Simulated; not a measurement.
# Fe2Si8, PBE: a self-consistent calculation at fixed positions

Program: an electronic-structure code (development build), plane waves with its own PAW datasets. The cell is a known structure type with other elements put in, at an estimated volume. It was generated, and needn't be a real material.

## Input

Lengths are in Å, energies in eV and positions fractional. Keys for the starting density, mixing and convergence are left out.

```yaml
crystal:
  lattice:
    - [5.730635, 0.0, 0.0]
    - [0.0, 6.63117, 0.0]
    - [0.0, 0.0, 3.753712]
  atoms:
    - { symbol: Fe, position: [0.0, 0.0, 0.0] }
    - { symbol: Fe, position: [0.5, 0.5, 0.5] }
    - { symbol: Si, position: [0.2487, 0.3123, 0.0] }
    - { symbol: Si, position: [0.7513, 0.6877, 0.0] }
    - { symbol: Si, position: [0.7487, 0.1877, 0.5] }
    - { symbol: Si, position: [0.2513, 0.8123, 0.5] }
    - { symbol: Si, position: [0.3411, 0.1263, 0.5] }
    - { symbol: Si, position: [0.6589, 0.8737, 0.5] }
    - { symbol: Si, position: [0.8411, 0.3737, 0.0] }
    - { symbol: Si, position: [0.1589, 0.6263, 0.0] }
kpoints:
  mp_grid: { grid: [3, 3, 5], shift: [0.0, 0.0, 0.5] }
magnetization:
  spin_polarized: false
scf:
  occupations: { method: cold, width: 0.028 }
  lower_state_search: "off"
hamiltonian:
  pseudopotentials: { kind: paw }
  xc: pbe
basis:
  ecutwfc: 420
```

## Result

- Free energy: -14041.1832 eV per cell, -1404.1183 eV per atom (its zero depends on the PAW datasets)
- Energy extrapolated to zero smearing: -14041.1832 eV per cell
- Valence electrons: 64
- k-points at the start of the run: 12
- Spin: not polarised

Electrons near each atom are the smooth valence density's integral over a sphere (radii in Å: Fe 1.40, Si 1.40). The spheres may overlap, only waves up to 11 Å⁻¹ are summed, and the values aren't ionic charges.

| Atom | Electrons |
|---|---|
| Fe 1 | 15.75 |
| Fe 2 | 15.75 |
| Si 3 | 3.96 |
| Si 4 | 3.96 |
| Si 5 | 3.96 |
| Si 6 | 3.96 |
| Si 7 | 3.95 |
| Si 8 | 3.95 |
| Si 9 | 3.95 |
| Si 10 | 3.95 |

Long-wave Fourier components of the smooth valence density, as its integral over the cell times exp(-iG·r), in electrons:

| h k l | d, Å | Re | Im |
|---|---|---|---|
| 1 1 0 | 4.336 | 23.6 | 0.00 |
| 1 -1 0 | 4.336 | 23.6 | 0.00 |
| 0 2 0 | 3.316 | 20.2 | 0.00 |
| 0 1 1 | 3.267 | 18.2 | 0.00 |
| 0 1 -1 | 3.267 | 18.2 | 0.00 |
| 1 0 1 | 3.140 | 26.3 | 0.00 |
| 1 0 -1 | 3.140 | 26.3 | 0.00 |
| 1 2 0 | 2.870 | -0.45 | 0.00 |
| 1 -2 0 | 2.870 | 0.45 | 0.00 |
| 2 0 0 | 2.865 | 16.9 | 0.00 |
| 1 1 1 | 2.838 | -1.25 | 0.00 |
| 1 1 -1 | 2.838 | -1.25 | 0.00 |
| 1 -1 1 | 2.838 | 1.25 | 0.00 |
| 1 -1 -1 | 2.838 | 1.25 | 0.00 |

This state isn't known to be the ground state.
